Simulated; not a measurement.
# C, r2SCAN: a self-consistent calculation at fixed positions

Program: an electronic-structure code (development build), plane waves with its own PAW datasets. The system is an isolated atom, molecule or cluster in a periodic box.

## Input

Lengths are in Å, energies in eV and positions fractional. Keys for the starting density, mixing and convergence are left out.

```yaml
crystal:
  lattice:
    - [11.156422, 0.0, 0.0]
    - [0.0, 9.09758, 0.0]
    - [0.0, 0.0, 10.378337]
  atoms:
    - { symbol: C, position: [0.728664, 0.731587, 0.078572] }
kpoints:
  mp_grid: { grid: [1, 1, 1], shift: [0.0, 0.0, 0.0] }
magnetization:
  spin_polarized: false
scf:
  occupations: { method: fermi_dirac, width: 0.0105 }
  lower_state_search: "off"
hamiltonian:
  pseudopotentials: { kind: paw }
  xc: r2scan
basis:
  ecutwfc: 500
```

## Result

- Free energy: -241.8881 eV per cell, -241.8881 eV per atom (its zero depends on the PAW datasets)
- Energy extrapolated to zero smearing: -241.8680 eV per cell
- Valence electrons: 4
- k-points at the start of the run: 1
- Spin: not polarised

Electrons near each atom are the smooth valence density's integral over a sphere (radii in Å: C 1.06). The spheres may overlap, only waves up to 11 Å⁻¹ are summed, and the values aren't ionic charges.

| Atom | Electrons |
|---|---|
| C 1 | 2.85 |

Long-wave Fourier components of the smooth valence density, as its integral over the cell times exp(-iG·r), in electrons:

| h k l | d, Å | Re | Im |
|---|---|---|---|
| 1 0 0 | 11.156 | -0.51 | 3.76 |
| 0 0 1 | 10.378 | 3.31 | -1.78 |
| 0 1 0 | 9.098 | -0.43 | 3.67 |
| 1 0 1 | 7.599 | 1.26 | 3.35 |
| 1 0 -1 | 7.599 | -2.10 | 2.89 |
| 1 1 0 | 7.051 | -3.40 | -0.87 |
| 1 -1 0 | 7.051 | 3.51 | 0.06 |
| 0 1 1 | 6.841 | 1.29 | 3.24 |
| 0 1 -1 | 6.841 | -2.00 | 2.86 |
| 1 1 1 | 5.832 | -3.22 | 0.80 |
| 1 1 -1 | 5.832 | -2.44 | -2.25 |
| 1 -1 1 | 5.832 | 2.95 | -1.52 |
| 1 -1 -1 | 5.832 | 2.89 | 1.63 |
| 2 0 0 | 5.578 | -3.14 | -0.86 |

A later search on this cell and these settings reached a state 19 meV per atom lower, so the state above isn't the ground state.
